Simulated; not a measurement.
# Se8Rh4Er4, r2SCAN: a self-consistent calculation at fixed positions

Program: an electronic-structure code (development build), plane waves with its own PAW datasets. The cell is a known structure type with other elements put in, at an estimated volume. It was generated, and needn't be a real material.

## Input

Lengths are in Å, energies in eV and positions fractional. Keys for the starting density, mixing and convergence are left out.

```yaml
crystal:
  lattice:
    - [6.670054, 0.0, 0.0]
    - [0.0, 13.369193, 0.0]
    - [0.0, 0.0, 4.052446]
  atoms:
    - { symbol: Se, position: [0.085, 0.227, 0.73] }
    - { symbol: Se, position: [0.415, 0.773, 0.23] }
    - { symbol: Se, position: [0.585, 0.273, 0.27] }
    - { symbol: Se, position: [0.915, 0.727, 0.77] }
    - { symbol: Rh, position: [0.296, 0.3794, 0.002] }
    - { symbol: Rh, position: [0.204, 0.6206, 0.502] }
    - { symbol: Rh, position: [0.796, 0.1206, 0.998] }
    - { symbol: Rh, position: [0.704, 0.8794, 0.498] }
    - { symbol: Se, position: [0.4846, 0.0267, 0.728] }
    - { symbol: Se, position: [0.0154, 0.9733, 0.228] }
    - { symbol: Se, position: [0.9846, 0.4733, 0.272] }
    - { symbol: Se, position: [0.5154, 0.5267, 0.772] }
    - { symbol: Er, position: [0.2903, 0.1294, 0.2303] }
    - { symbol: Er, position: [0.2097, 0.8706, 0.7303] }
    - { symbol: Er, position: [0.7903, 0.3706, 0.7697] }
    - { symbol: Er, position: [0.7097, 0.6294, 0.2697] }
kpoints:
  mp_grid: { grid: [3, 2, 5], shift: [0.5, 0.0, 0.0] }
magnetization:
  spin_polarized: false
scf:
  occupations: { method: fermi_dirac }
  lower_state_search: standard
hamiltonian:
  pseudopotentials: { kind: paw }
  xc: r2scan
basis:
  ecutwfc: 500
```

## Result

- Free energy: -117888.6141 eV per cell, -7368.0384 eV per atom (its zero depends on the PAW datasets)
- Energy extrapolated to zero smearing: -117887.8109 eV per cell
- Valence electrons: 284
- k-points at the start of the run: 12
- Spin: not polarised

Electrons near each atom are the smooth valence density's integral over a sphere (radii in Å: Se 1.40, Rh 1.40, Er 1.40). The spheres may overlap, only waves up to 11 Å⁻¹ are summed, and the values aren't ionic charges.

| Atom | Electrons |
|---|---|
| Se 1 | 15.15 |
| Se 2 | 15.15 |
| Se 3 | 15.15 |
| Se 4 | 15.15 |
| Rh 5 | 15.96 |
| Rh 6 | 15.96 |
| Rh 7 | 15.96 |
| Rh 8 | 15.96 |
| Se 9 | 15.20 |
| Se 10 | 15.20 |
| Se 11 | 15.20 |
| Se 12 | 15.20 |
| Er 13 | 20.06 |
| Er 14 | 20.06 |
| Er 15 | 20.06 |
| Er 16 | 20.06 |

Long-wave Fourier components of the smooth valence density, as its integral over the cell times exp(-iG·r), in electrons:

| h k l | d, Å | Re | Im |
|---|---|---|---|
| 0 2 0 | 6.685 | -1.81 | 0.00 |
| 1 1 0 | 5.968 | 0.00 | -19.3 |
| 1 -1 0 | 5.968 | 0.00 | -19.3 |
| 1 2 0 | 4.722 | 0.00 | 6.62 |
| 1 -2 0 | 4.722 | 0.00 | -6.62 |
| 0 1 1 | 3.878 | 0.00 | -33.5 |
| 0 1 -1 | 3.878 | 0.00 | -33.5 |
| 1 3 0 | 3.705 | 0.00 | 23.7 |
| 1 -3 0 | 3.705 | 0.00 | 23.7 |
| 0 2 1 | 3.465 | -33.1 | 0.00 |
| 0 2 -1 | 3.465 | 33.1 | 0.00 |
| 1 0 1 | 3.463 | 0.00 | 9.56 |
| 1 0 -1 | 3.463 | 0.00 | -9.56 |
| 1 1 1 | 3.353 | 13.9 | 19.6 |

This state isn't known to be the ground state.
